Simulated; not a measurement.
# Mo2Pd6, PBE: a self-consistent calculation at fixed positions

Program: an electronic-structure code (development build), plane waves with its own PAW datasets. The cell is a known structure type with other elements put in, then strained and with its atoms displaced. It was generated, and needn't be a real material.

## Input

Lengths are in Å, energies in eV and positions fractional. Keys for the starting density, mixing and convergence are left out.

```yaml
crystal:
  lattice:
    - [2.708846, 4.683621, 0.027627]
    - [-2.797354, 4.734721, 0.045033]
    - [-0.013877, 0.033446, 4.355027]
  atoms:
    - { symbol: Mo, position: [0.373564, 0.355247, 0.286884] }
    - { symbol: Mo, position: [0.668095, 0.669807, 0.73338] }
    - { symbol: Pd, position: [0.810312, 0.846466, 0.265508] }
    - { symbol: Pd, position: [0.166091, 0.705323, 0.745797] }
    - { symbol: Pd, position: [0.388927, 0.826857, 0.222034] }
    - { symbol: Pd, position: [0.073675, 0.258422, 0.796395] }
    - { symbol: Pd, position: [0.780698, 0.355615, 0.2937] }
    - { symbol: Pd, position: [0.600554, 0.211246, 0.757662] }
kpoints:
  mp_grid: { grid: [4, 4, 4], shift: [0.0, 0.0, 0.0] }
magnetization:
  spin_polarized: false
scf:
  occupations: { method: fermi_dirac }
  lower_state_search: "off"
hamiltonian:
  pseudopotentials: { kind: paw }
  xc: pbe
basis:
  ecutwfc: 420
```

## Result

- Free energy: -51744.9414 eV per cell, -6468.1177 eV per atom (its zero depends on the PAW datasets)
- Energy extrapolated to zero smearing: -51744.8299 eV per cell
- Valence electrons: 136
- k-points at the start of the run: 36
- Spin: not polarised

Electrons near each atom are the smooth valence density's integral over a sphere (radii in Å: Mo 1.40, Pd 1.40). The spheres may overlap, only waves up to 11 Å⁻¹ are summed, and the values aren't ionic charges.

| Atom | Electrons |
|---|---|
| Mo 1 | 13.13 |
| Mo 2 | 13.11 |
| Pd 3 | 17.73 |
| Pd 4 | 17.59 |
| Pd 5 | 17.83 |
| Pd 6 | 17.70 |
| Pd 7 | 18.07 |
| Pd 8 | 17.87 |

Long-wave Fourier components of the smooth valence density, as its integral over the cell times exp(-iG·r), in electrons:

| h k l | d, Å | Re | Im |
|---|---|---|---|
| 0 1 0 | 4.792 | -6.96 | -0.34 |
| 1 0 0 | 4.715 | -7.08 | 9.84 |
| 1 1 0 | 4.708 | 6.24 | -0.27 |
| 0 0 1 | 4.355 | -1.79 | 0.44 |
| 0 1 1 | 3.244 | 13.8 | -5.61 |
| 1 1 1 | 3.221 | -7.71 | -3.96 |
| 1 0 1 | 3.203 | 12.5 | 4.80 |
| 0 1 -1 | 3.202 | -5.83 | 5.31 |
| 1 0 -1 | 3.195 | -9.38 | -16.9 |
| 1 1 -1 | 3.173 | 3.48 | -4.95 |
| 1 -1 0 | 2.753 | -9.60 | 1.25 |
| 1 2 0 | 2.749 | -6.17 | 2.22 |
| 2 1 0 | 2.705 | -4.80 | -8.81 |
| 0 2 0 | 2.396 | -40.9 | 17.9 |

This state isn't known to be the ground state.
